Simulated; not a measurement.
# ZnF6Sn, r2SCAN: a self-consistent calculation at fixed positions

Program: an electronic-structure code (development build), plane waves with its own PAW datasets. The cell is strained, with displaced atoms. It was generated, and needn't be a real material.

## Input

Lengths are in Å, energies in eV and positions fractional. Keys for the starting density, mixing and convergence are left out.

```yaml
crystal:
  lattice:
    - [5.217309, -0.000906, 0.001499]
    - [-2.609439, 4.519645, 0.000627]
    - [-2.607594, 1.508252, 4.601184]
  atoms:
    - { symbol: Zn, position: [0.531396, 0.483626, 0.513061] }
    - { symbol: F, position: [0.438647, 0.977464, 0.253773] }
    - { symbol: F, position: [0.029767, 0.185093, 0.265342] }
    - { symbol: F, position: [0.851339, 0.585136, 0.271226] }
    - { symbol: F, position: [0.613089, 0.032405, 0.774369] }
    - { symbol: F, position: [0.959533, 0.785296, 0.824585] }
    - { symbol: F, position: [0.095785, 0.407658, 0.719014] }
    - { symbol: Sn, position: [0.015163, 0.001685, 0.05468] }
kpoints:
  mp_grid: { grid: [4, 4, 4], shift: [0.0, 0.0, 0.5] }
magnetization:
  spin_polarized: false
scf:
  occupations: { method: fermi_dirac }
  lower_state_search: "off"
hamiltonian:
  pseudopotentials: { kind: paw }
  xc: r2scan
basis:
  ecutwfc: 500
```

## Result

- Free energy: -14222.8350 eV per cell, -1777.8544 eV per atom (its zero depends on the PAW datasets)
- Energy extrapolated to zero smearing: -14222.8350 eV per cell
- Valence electrons: 68
- k-points at the start of the run: 32
- Spin: not polarised

Electrons near each atom are the smooth valence density's integral over a sphere (radii in Å: Zn 1.40, F 0.96, Sn 1.40). The spheres may overlap, only waves up to 11 Å⁻¹ are summed, and the values aren't ionic charges.

| Atom | Electrons |
|---|---|
| Zn 1 | 10.39 |
| F 2 | 6.73 |
| F 3 | 6.83 |
| F 4 | 6.78 |
| F 5 | 6.76 |
| F 6 | 6.77 |
| F 7 | 6.72 |
| Sn 8 | 13.47 |

Long-wave Fourier components of the smooth valence density, as the integral over the cell of the density times exp(-iG·r), in electrons:

| h k l | d, Å | Re | Im |
|---|---|---|---|
| 0 0 1 | 4.601 | 1.11 | -3.34 |
| 1 0 0 | 4.295 | 11.3 | 4.56 |
| 1 -1 -1 | 4.295 | 7.56 | 3.76 |
| 0 1 0 | 4.294 | 6.19 | -1.31 |
| 0 1 1 | 3.782 | 18.2 | -0.93 |
| 1 -1 0 | 3.781 | 9.98 | -2.78 |
| 1 0 -1 | 3.779 | 18.6 | 0.94 |
| 1 0 1 | 2.744 | 14.1 | -2.61 |
| 1 -1 -2 | 2.743 | 16.1 | -0.45 |
| 0 1 -1 | 2.742 | 19.3 | 7.69 |
| 1 -2 -1 | 2.609 | -2.01 | -2.52 |
| 2 -1 -1 | 2.609 | 8.42 | 0.27 |
| 1 1 0 | 2.609 | -1.37 | -1.79 |
| 0 1 2 | 2.357 | -10.5 | 1.27 |

This state isn't known to be the ground state.
